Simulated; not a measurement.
# Sr2Co2O6, r2SCAN +U: a self-consistent calculation at fixed positions

Program: an electronic-structure code (development build), plane waves with its own PAW datasets. The cell matches entry 1551939 of the Crystallography Open Database, at 1.011 times its volume per atom.

## Input

Lengths are in Å, energies in eV and positions fractional. Keys for the starting density, mixing and convergence are left out.

```yaml
crystal:
  lattice:
    - [3.84337557, 3.84337557, 0.0]
    - [0.0, 3.84337557, 3.84337557]
    - [3.84337557, 0.0, 3.84337557]
  atoms:
    - { symbol: Sr, position: [0.0, 0.0, 0.0] }
    - { symbol: Sr, position: [0.5, 0.5, 0.5] }
    - { symbol: Co, position: [0.25, 0.25, 0.25] }
    - { symbol: Co, position: [0.75, 0.75, 0.75] }
    - { symbol: O, position: [0.0, 0.5, 0.5] }
    - { symbol: O, position: [0.5, 0.0, 0.0] }
    - { symbol: O, position: [0.0, 0.5, 0.0] }
    - { symbol: O, position: [0.5, 0.0, 0.5] }
    - { symbol: O, position: [0.0, 0.0, 0.5] }
    - { symbol: O, position: [0.5, 0.5, 0.0] }
kpoints:
  mp_grid: { grid: [4, 4, 4], shift: [0.0, 0.0, 0.0] }
magnetization:
  spin_polarized: true
scf:
  occupations: { method: cold, width: 0.1606 }
hamiltonian:
  pseudopotentials: { kind: paw }
  xc: r2scan
  hubbard:
    projectors: all-electron-ortho-atomic
    sites: [{ species: Co, l: d, u: 7.24, j: 0.49 }]
basis:
  ecutwfc: 500
```

## Result

- Free energy: -20782.5047 eV per cell, -2078.2505 eV per atom (its zero depends on the PAW datasets)
- Energy extrapolated to zero smearing: -20782.4969 eV per cell
- Valence electrons: 90
- k-points at the start of the run: 36 (the crystal's symmetry wasn't imposed)
- Spin: collinear
- Total spin moment of the cell: about 2.0 μB

Electrons near each atom are the smooth valence density's integral over a sphere (radii in Å: Sr 1.40, Co 1.39, O 0.95). The spheres may overlap, only waves up to 11 Å⁻¹ are summed, and the values aren't ionic charges. The spin moments are the program's own, from other spheres that don't overlap.

| Atom | Electrons | Spin moment, μB |
|---|---|---|
| Sr 1 | 8.00 | 0.01 |
| Sr 2 | 8.00 | 0.01 |
| Co 3 | 17.56 | 2.18 |
| Co 4 | 17.56 | 2.18 |
| O 5 | 5.67 | -0.44 |
| O 6 | 5.67 | -0.44 |
| O 7 | 5.67 | -0.43 |
| O 8 | 5.67 | -0.43 |
| O 9 | 5.67 | -0.43 |
| O 10 | 5.67 | -0.43 |

Long-wave Fourier components of the smooth valence density, as its integral over the cell times exp(-iG·r), in electrons:

| h k l | d, Å | Re | Im |
|---|---|---|---|
| 1 0 1 | 3.843 | -25.5 | 0.00 |
| 1 1 0 | 3.843 | -25.5 | 0.00 |
| 0 1 1 | 3.843 | -25.5 | 0.00 |
| 0 1 -1 | 2.718 | 23.2 | 0.00 |
| 1 2 1 | 2.718 | 23.2 | 0.00 |
| 1 -1 0 | 2.718 | 23.2 | 0.00 |
| 2 1 1 | 2.718 | 23.3 | 0.00 |
| 1 0 -1 | 2.718 | 23.2 | 0.00 |
| 1 1 2 | 2.718 | 23.2 | 0.00 |
| 1 1 -1 | 2.318 | 0.00 | -0.03 |
| 1 2 0 | 2.318 | 0.00 | -0.03 |
| 1 -1 1 | 2.318 | 0.00 | -0.03 |
| 2 0 1 | 2.318 | 0.00 | 0.03 |
| 2 2 1 | 2.318 | 0.00 | 0.03 |

This state isn't known to be the ground state.
